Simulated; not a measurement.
# YbP2NiCo, PBE with spin-orbit coupling: a self-consistent calculation at fixed positions

Program: an electronic-structure code (development build), plane waves with its own PAW datasets. The cell is a crystal's, with a point defect. It was generated, and needn't be a real material.

## Input

Lengths are in Å, energies in eV and positions fractional. Keys for the starting density, mixing and convergence are left out.

```yaml
crystal:
  lattice:
    - [0.008975, 3.973163, -0.011543]
    - [3.954763, 0.008975, 0.003026]
    - [1.978189, 2.005109, -4.844314]
  atoms:
    - { symbol: Yb, position: [0.987266, 0.999664, 0.010332], spin: 1, spin_axis: [0.00226, 0.99999, -0.00291] }
    - { symbol: P, position: [0.351663, 0.358633, 0.264178] }
    - { symbol: P, position: [0.630934, 0.589505, 0.73711] }
    - { symbol: Ni, position: [0.744366, 0.231237, 0.493687], spin: 2, spin_axis: [0.00226, 0.99999, -0.00291] }
    - { symbol: Co, position: [0.246647, 0.769927, 0.483415], spin: 3, spin_axis: [0.00226, 0.99999, -0.00291] }
kpoints:
  mp_grid: { grid: [5, 5, 4], shift: [0.5, 0.0, 0.0] }
magnetization:
  noncollinear: true
  spin_orbit: true
scf:
  occupations: { method: cold, width: 0.0917 }
hamiltonian:
  pseudopotentials: { kind: paw_fr }
  xc: pbe
basis:
  ecutwfc: 420
```

## Result

- Free energy: -26293.0281 eV per cell, -5258.6056 eV per atom (its zero depends on the PAW datasets)
- Energy extrapolated to zero smearing: -26293.0381 eV per cell
- Valence electrons: 69
- k-points at the start of the run: 100
- Spin: spinor wavefunctions
- Total spin moment of the cell: about (-0.9, 0.3, -0.3) μB

Electrons near each atom are the smooth valence density's integral over a sphere (radii in Å: Yb 1.40, P 1.39, Ni 1.38, Co 1.39). The spheres may overlap, only waves up to 11 Å⁻¹ are summed, and the values aren't ionic charges. The spin moments are the program's own, under a smooth weight round each atom that overlaps its neighbours', so an atom can show some of a neighbour's spin and they needn't add up to the total.

| Atom | Electrons | Spin moment (x, y, z), μB |
|---|---|---|
| Yb 1 | 22.04 | -0.11, 0.01, -0.02 |
| P 2 | 4.96 | -0.03, 0.01, -0.01 |
| P 3 | 4.79 | -0.02, 0.01, -0.01 |
| Ni 4 | 18.03 | -0.15, 0.05, -0.04 |
| Co 5 | 17.05 | -0.56, 0.19, -0.18 |

Long-wave Fourier components of the smooth valence density, as its integral over the cell times exp(-iG·r), in electrons:

| h k l | d, Å | Re | Im |
|---|---|---|---|
| 0 0 1 | 4.840 | -11.3 | -3.52 |
| 1 0 1 | 3.683 | 14.0 | -0.98 |
| 1 0 0 | 3.668 | 14.7 | 2.28 |
| 0 1 0 | 3.663 | 18.0 | -1.59 |
| 0 1 1 | 3.659 | 12.6 | -0.83 |
| 1 1 1 | 2.809 | -6.50 | -1.60 |
| 1 -1 0 | 2.796 | -6.62 | 0.19 |
| 1 0 2 | 2.512 | 17.4 | 0.56 |
| 0 1 -1 | 2.502 | 12.4 | 2.50 |
| 0 1 2 | 2.498 | 17.6 | -2.36 |
| 1 0 -1 | 2.498 | 17.0 | 1.17 |
| 1 1 2 | 2.433 | 36.8 | 3.20 |
| 1 -1 1 | 2.427 | 37.1 | 2.43 |
| 1 1 0 | 2.426 | 37.1 | 1.81 |

This state isn't known to be the ground state.
